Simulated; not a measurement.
# Ba2H, a composed functional: a self-consistent calculation at fixed positions

Program: an electronic-structure code (development build), plane waves with its own PAW datasets. The cell is a known structure type with other elements put in, then strained and with its atoms displaced. It was generated, and needn't be a real material.

## Input

Lengths are in Å, energies in eV and positions fractional. Keys for the starting density, mixing and convergence are left out.

```yaml
crystal:
  lattice:
    - [0.011156, 3.960344, 0.004412]
    - [3.977817, 0.011156, 0.002475]
    - [1.99001, 1.977771, -7.228416]
  atoms:
    - { symbol: Ba, position: [0.372341, 0.367187, 0.259438] }
    - { symbol: Ba, position: [0.632876, 0.626381, 0.741066] }
    - { symbol: H, position: [0.001732, 0.988151, 0.999302] }
kpoints:
  mp_grid: { grid: [3, 3, 2], shift: [0, 0, 0] }
magnetization:
  spin_polarized: false
scf:
  occupations: { method: cold, width: 0.1088 }
hamiltonian:
  pseudopotentials: { kind: paw }
  xc:
    exchange: hjs_pbesol
    correlation: pbesol
    exx: { coeff: 0.158, omega: 0.211 }
basis:
  ecutwfc: 420
```

## Result

The hybrid ran on the mesh above. Its free energy and density were then corrected to a 5×5×3 mesh, by adding the change that a PBEsol run showed between the two meshes.

- Free energy: -11776.0922 eV per cell, -3925.3641 eV per atom (its zero depends on the PAW datasets)
- Valence electrons: 21
- k-points at the start of the run: 10
- Spin: not polarised

Electrons near each atom are the smooth valence density's integral over a sphere (radii in Å: Ba 1.40, H 0.66). The spheres may overlap, only waves up to 11 Å⁻¹ are summed, and the values aren't ionic charges.

| Atom | Electrons |
|---|---|
| Ba 1 | 7.34 |
| Ba 2 | 7.34 |
| H 3 | 0.52 |

Long-wave Fourier components of the smooth valence density, as its integral over the cell times exp(-iG·r), in electrons:

| h k l | d, Å | Re | Im |
|---|---|---|---|
| 0 0 1 | 7.232 | -0.05 | 0.01 |
| 0 1 0 | 3.837 | -5.78 | -0.07 |
| 0 1 1 | 3.834 | -5.79 | -0.05 |
| 1 0 0 | 3.822 | -5.69 | 0.10 |
| 1 0 1 | 3.817 | -5.75 | 0.11 |
| 0 0 2 | 3.616 | -7.96 | 0.04 |
| 0 1 -1 | 3.070 | 6.06 | 0.17 |
| 0 1 2 | 3.066 | 6.06 | 0.15 |
| 1 0 -1 | 3.063 | 6.03 | -0.09 |
| 1 0 2 | 3.057 | 5.98 | -0.10 |
| 1 1 1 | 2.814 | 6.80 | 0.06 |
| 1 -1 0 | 2.799 | 6.74 | -0.28 |
| 1 1 0 | 2.625 | 0.32 | 0.04 |
| 1 1 2 | 2.621 | 0.36 | 0.04 |

This state isn't known to be the ground state.
